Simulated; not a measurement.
# CBrH3, PBE: a self-consistent calculation at fixed positions

Program: an electronic-structure code (development build), plane waves with its own PAW datasets. The system is an isolated atom, molecule or cluster in a periodic box.

## Input

Lengths are in Å, energies in eV and positions fractional. Keys for the starting density, mixing and convergence are left out.

```yaml
crystal:
  lattice:
    - [13.729043, 0.0, 0.0]
    - [0.0, 13.669393, 0.0]
    - [0.0, 0.0, 13.705914]
  atoms:
    - { symbol: C, position: [0.519216469, 0.483762795, 0.485219863] }
    - { symbol: Br, position: [0.433076263, 0.565033904, 0.566192904] }
    - { symbol: H, position: [0.477086818, 0.440435345, 0.433807096] }
    - { symbol: H, position: [0.558906328, 0.434966096, 0.532376726] }
    - { symbol: H, position: [0.566923737, 0.53023587, 0.44751267] }
kpoints:
  mp_grid: { grid: [1, 1, 1], shift: [0.0, 0.0, 0.0] }
magnetization:
  spin_polarized: false
scf:
  occupations: { method: gaussian, width: 0.0535 }
  lower_state_search: "off"
hamiltonian:
  pseudopotentials: { kind: paw }
  xc: pbe
basis:
  ecutwfc: 420
```

## Result

- Free energy: -3082.4748 eV per cell, -616.4950 eV per atom (its zero depends on the PAW datasets)
- Energy extrapolated to zero smearing: -3082.4748 eV per cell
- Valence electrons: 14
- k-points at the start of the run: 1
- Spin: not polarised

Electrons near each atom are the smooth valence density's integral over a sphere (radii in Å: C 1.06, Br 1.40, H 0.66). The spheres may overlap, only waves up to 11 Å⁻¹ are summed, and the values aren't ionic charges.

| Atom | Electrons |
|---|---|
| C 1 | 4.45 |
| Br 2 | 6.14 |
| H 3 | 0.88 |
| H 4 | 0.89 |
| H 5 | 0.93 |

Long-wave Fourier components of the smooth valence density, as its integral over the cell times exp(-iG·r), in electrons:

| h k l | d, Å | Re | Im |
|---|---|---|---|
| 1 0 0 | 13.729 | -12.7 | -1.74 |
| 0 0 1 | 13.706 | -12.8 | 1.91 |
| 0 1 0 | 13.669 | -12.8 | 1.79 |
| 1 0 1 | 9.700 | 12.8 | -0.17 |
| 1 0 -1 | 9.700 | 10.5 | 3.05 |
| 1 1 0 | 9.687 | 12.8 | -0.03 |
| 1 -1 0 | 9.687 | 10.6 | 2.95 |
| 0 1 1 | 9.679 | 10.6 | -3.12 |
| 0 1 -1 | 9.679 | 12.8 | 0.12 |
| 1 1 1 | 7.910 | -11.7 | 1.83 |
| 1 1 -1 | 7.910 | -11.6 | -1.74 |
| 1 -1 1 | 7.910 | -11.6 | -1.51 |
| 1 -1 -1 | 7.910 | -7.75 | -3.35 |
| 2 0 0 | 6.864 | 9.57 | 2.59 |

This state isn't known to be the ground state.
